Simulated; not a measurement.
# CuO2Ca2Br2, r2SCAN: a self-consistent calculation at fixed positions

Program: an electronic-structure code (development build), plane waves with its own PAW datasets. The cell matches entry 2002175 of the Crystallography Open Database, at 0.966 times its volume per atom.

## Input

Lengths are in Å, energies in eV and positions fractional. Keys for the starting density, mixing and convergence are left out.

```yaml
crystal:
  lattice:
    - [-1.91504839, 1.91504839, 8.53197302]
    - [1.91504839, -1.91504839, 8.53197302]
    - [1.91504839, 1.91504839, -8.53197302]
  atoms:
    - { symbol: Cu, position: [0.0, 0.0, 0.0] }
    - { symbol: O, position: [0.5, 0.0, 0.5] }
    - { symbol: O, position: [0.0, 0.5, 0.5] }
    - { symbol: Ca, position: [0.4097, 0.4097, 0.0] }
    - { symbol: Ca, position: [0.5903, 0.5903, 0.0] }
    - { symbol: Br, position: [0.1707, 0.1707, 0.0] }
    - { symbol: Br, position: [0.8293, 0.8293, 0.0] }
kpoints:
  mp_grid: { grid: [5, 5, 7], shift: [0.5, 0.5, 0.5] }
magnetization:
  spin_polarized: true
scf:
  occupations: { method: gaussian, width: 0.2532 }
hamiltonian:
  pseudopotentials: { kind: paw }
  xc: r2scan
basis:
  ecutwfc: 500
```

## Result

- Free energy: -17007.3224 eV per cell, -2429.6175 eV per atom (its zero depends on the PAW datasets)
- Energy extrapolated to zero smearing: -17007.3089 eV per cell
- Valence electrons: 65
- k-points at the start of the run: 54
- Spin: collinear, with every site's spin moment under 0.01 μB

Electrons near each atom are the smooth valence density's integral over a sphere (radii in Å: Cu 1.40, O 0.95, Ca 1.40, Br 1.40). The spheres may overlap, only waves up to 11 Å⁻¹ are summed, and the values aren't ionic charges.

| Atom | Electrons |
|---|---|
| Cu 1 | 19.38 |
| O 2 | 5.75 |
| O 3 | 5.75 |
| Ca 4 | 8.49 |
| Ca 5 | 8.49 |
| Br 6 | 6.18 |
| Br 7 | 6.18 |

Long-wave Fourier components of the smooth valence density, as its integral over the cell times exp(-iG·r), in electrons:

| h k l | d, Å | Re | Im |
|---|---|---|---|
| 1 1 -1 | 8.532 | 30.7 | 0.00 |
| 2 2 -2 | 4.266 | 14.2 | 0.00 |
| 0 1 0 | 3.737 | 8.51 | 0.00 |
| 0 1 -1 | 3.737 | 8.51 | 0.00 |
| 1 0 0 | 3.737 | 8.51 | 0.00 |
| 1 0 -1 | 3.737 | 8.51 | 0.00 |
| 1 2 -2 | 3.177 | 9.86 | 0.00 |
| 1 2 -1 | 3.177 | 9.86 | 0.00 |
| 2 1 -1 | 3.177 | 9.86 | 0.00 |
| 2 1 -2 | 3.177 | 9.86 | 0.00 |
| 3 3 -3 | 2.844 | 17.5 | 0.00 |
| 0 0 1 | 2.708 | 20.2 | 0.00 |
| 1 -1 0 | 2.708 | 20.2 | 0.00 |
| 0 2 -1 | 2.581 | 7.31 | 0.00 |

This state isn't known to be the ground state.
